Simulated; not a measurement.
# Ge2Al2Nd, PBE: a self-consistent calculation at fixed positions

Program: an electronic-structure code (development build), plane waves with its own PAW datasets. The cell is strained, with displaced atoms. It was generated, and needn't be a real material.

## Input

Lengths are in Å, energies in eV and positions fractional. Keys for the starting density, mixing and convergence are left out.

```yaml
crystal:
  lattice:
    - [2.199336, 3.781048, 0.007623]
    - [-2.154728, 3.755294, -0.017838]
    - [0.040748, -0.009438, 6.986162]
  atoms:
    - { symbol: Ge, position: [0.343038, 0.343305, 0.251725] }
    - { symbol: Ge, position: [0.628401, 0.705019, 0.690052] }
    - { symbol: Al, position: [0.297148, 0.342697, 0.660204] }
    - { symbol: Al, position: [0.645699, 0.696771, 0.379599] }
    - { symbol: Nd, position: [0.972031, 0.995401, 0.998874] }
kpoints:
  mp_grid: { grid: [5, 5, 3], shift: [0.0, 0.0, 0.0] }
magnetization:
  spin_polarized: false
scf:
  occupations: { method: fermi_dirac }
  lower_state_search: "off"
hamiltonian:
  pseudopotentials: { kind: paw }
  xc: pbe
basis:
  ecutwfc: 420
```

## Result

- Free energy: -16995.6176 eV per cell, -3399.1235 eV per atom (its zero depends on the PAW datasets)
- Energy extrapolated to zero smearing: -16995.2798 eV per cell
- Valence electrons: 48
- k-points at the start of the run: 38
- Spin: not polarised

Electrons near each atom are the smooth valence density's integral over a sphere (radii in Å: Ge 1.40, Al 1.40, Nd 1.40). The spheres may overlap, only waves up to 11 Å⁻¹ are summed, and the values aren't ionic charges.

| Atom | Electrons |
|---|---|
| Ge 1 | 13.05 |
| Ge 2 | 13.34 |
| Al 3 | 2.10 |
| Al 4 | 2.27 |
| Nd 5 | 11.49 |

Long-wave Fourier components of the smooth valence density, as its integral over the cell times exp(-iG·r), in electrons:

| h k l | d, Å | Re | Im |
|---|---|---|---|
| 0 0 1 | 6.986 | 4.14 | -0.48 |
| 1 0 0 | 3.789 | -6.32 | 0.09 |
| 1 1 0 | 3.768 | -2.78 | 2.25 |
| 0 1 0 | 3.751 | -1.65 | 1.77 |
| 0 0 2 | 3.493 | -10.8 | -6.82 |
| 1 0 1 | 3.343 | -4.14 | -2.22 |
| 0 1 -1 | 3.320 | 25.6 | -6.43 |
| 1 1 -1 | 3.320 | -7.23 | 5.73 |
| 1 0 -1 | 3.319 | 24.8 | -0.68 |
| 1 1 1 | 3.312 | 26.5 | 4.00 |
| 0 1 1 | 3.289 | -8.03 | -0.62 |
| 1 0 2 | 2.579 | 18.8 | 7.83 |
| 0 1 -2 | 2.571 | 6.27 | -0.29 |
| 1 1 -2 | 2.565 | 17.0 | -4.60 |

This state isn't known to be the ground state.
